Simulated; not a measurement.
# Na2Au4, PBE: a self-consistent calculation at fixed positions

Program: an electronic-structure code (development build), plane waves with its own PAW datasets. The cell is strained, with displaced atoms. It was generated, and needn't be a real material.

## Input

Lengths are in Å, energies in eV and positions fractional. Keys for the starting density, mixing and convergence are left out.

```yaml
crystal:
  lattice:
    - [0.157704, 4.042871, 3.809544]
    - [3.932697, 0.008641, 3.958607]
    - [3.821561, 4.080799, 0.119776]
  atoms:
    - { symbol: Na, position: [0.035375, 0.010688, 0.977311] }
    - { symbol: Na, position: [0.271696, 0.22676, 0.252018] }
    - { symbol: Au, position: [0.607492, 0.60285, 0.666857] }
    - { symbol: Au, position: [0.120741, 0.633794, 0.622544] }
    - { symbol: Au, position: [0.505297, 0.682009, 0.137147] }
    - { symbol: Au, position: [0.606822, 0.142593, 0.664639] }
kpoints:
  mp_grid: { grid: [4, 4, 4], shift: [0.5, 0.0, 0.5] }
magnetization:
  spin_polarized: false
scf:
  occupations: { method: fermi_dirac }
  lower_state_search: "off"
hamiltonian:
  pseudopotentials: { kind: paw }
  xc: pbe
basis:
  ecutwfc: 420
```

## Result

- Free energy: -55570.4542 eV per cell, -9261.7424 eV per atom (its zero depends on the PAW datasets)
- Energy extrapolated to zero smearing: -55570.4231 eV per cell
- Valence electrons: 94
- k-points at the start of the run: 32
- Spin: not polarised

Electrons near each atom are the smooth valence density's integral over a sphere (radii in Å: Na 1.40, Au 1.40). The spheres may overlap, only waves up to 11 Å⁻¹ are summed, and the values aren't ionic charges.

| Atom | Electrons |
|---|---|
| Na 1 | 8.39 |
| Na 2 | 8.37 |
| Au 3 | 17.96 |
| Au 4 | 18.12 |
| Au 5 | 18.19 |
| Au 6 | 17.96 |

Long-wave Fourier components of the smooth valence density, as its integral over the cell times exp(-iG·r), in electrons:

| h k l | d, Å | Re | Im |
|---|---|---|---|
| 1 1 1 | 4.604 | -12.5 | -15.0 |
| 0 1 0 | 4.591 | -10.5 | 14.5 |
| 0 0 1 | 4.406 | -8.76 | 18.5 |
| 1 0 0 | 4.350 | -21.1 | -0.33 |
| 1 0 1 | 4.057 | -13.8 | -2.42 |
| 1 1 0 | 3.817 | 8.87 | -0.66 |
| 0 1 1 | 3.791 | 8.55 | -2.47 |
| 0 1 -1 | 2.791 | 12.2 | 4.70 |
| 1 2 1 | 2.790 | 13.3 | 0.81 |
| 1 1 2 | 2.787 | 12.2 | -4.88 |
| 2 1 1 | 2.769 | 6.61 | 3.68 |
| 1 -1 0 | 2.753 | 6.72 | 3.25 |
| 1 0 -1 | 2.600 | 13.9 | -3.29 |
| 2 1 2 | 2.437 | 22.7 | -10.9 |

This state isn't known to be the ground state.
